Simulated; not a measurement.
# SiC2N, r2SCAN50: a self-consistent calculation at fixed positions

Program: an electronic-structure code (development build), plane waves with its own PAW datasets. The cell is a known structure type with other elements put in, then strained and with its atoms displaced. It was generated, and needn't be a real material.

## Input

Lengths are in Å, energies in eV and positions fractional. Keys for the starting density, mixing and convergence are left out.

```yaml
crystal:
  lattice:
    - [2.810365, 0.072045, 0.035167]
    - [0.071316, 2.755157, 0.078276]
    - [0.049901, 0.112206, 3.958015]
  atoms:
    - { symbol: Si, position: [0.529521, 0.010789, 0.124486] }
    - { symbol: C, position: [0.989641, 0.974102, 0.864286] }
    - { symbol: C, position: [0.009653, 0.512916, 0.611319] }
    - { symbol: "N", position: [0.50095, 0.474773, 0.380378] }
kpoints:
  mp_grid: { grid: [5, 5, 3], shift: [0, 0, 0] }
magnetization:
  spin_polarized: false
scf:
  occupations: { method: fermi_dirac }
hamiltonian:
  pseudopotentials: { kind: paw }
  xc: r2scan50
basis:
  ecutwfc: 500
```

## Result

The hybrid ran on the mesh above. Its free energy and density were then corrected to a 6×7×5 mesh, by adding the change that an r2SCAN run showed between the two meshes.

- Free energy: -1521.1143 eV per cell, -380.2786 eV per atom (its zero depends on the PAW datasets)
- Valence electrons: 17
- k-points at the start of the run: 38
- Spin: not polarised

Electrons near each atom are the smooth valence density's integral over a sphere (radii in Å: Si 1.40, C 1.06, N 1.02). The spheres may overlap, only waves up to 11 Å⁻¹ are summed, and the values aren't ionic charges.

| Atom | Electrons |
|---|---|
| Si 1 | 5.96 |
| C 2 | 4.41 |
| C 3 | 3.91 |
| N 4 | 5.39 |

Long-wave Fourier components of the smooth valence density, as its integral over the cell times exp(-iG·r), in electrons:

| h k l | d, Å | Re | Im |
|---|---|---|---|
| 0 0 1 | 3.952 | -1.68 | 0.04 |
| 1 0 0 | 2.807 | 0.19 | 0.24 |
| 0 1 0 | 2.749 | -2.04 | -0.03 |
| 0 1 1 | 2.318 | 3.97 | 2.29 |
| 1 0 1 | 2.314 | 1.66 | 4.46 |
| 1 0 -1 | 2.264 | 1.64 | -3.96 |
| 0 1 -1 | 2.200 | 4.66 | -1.46 |
| 1 1 0 | 2.016 | 2.17 | 0.82 |
| 0 0 2 | 1.976 | 0.28 | 2.20 |
| 1 -1 0 | 1.916 | 2.02 | -0.42 |
| 1 1 1 | 1.839 | 0.02 | -1.27 |
| 1 1 -1 | 1.755 | 0.14 | 0.97 |
| 1 -1 -1 | 1.740 | 0.23 | 1.28 |
| 1 -1 1 | 1.709 | -0.05 | -0.81 |

This state isn't known to be the ground state.
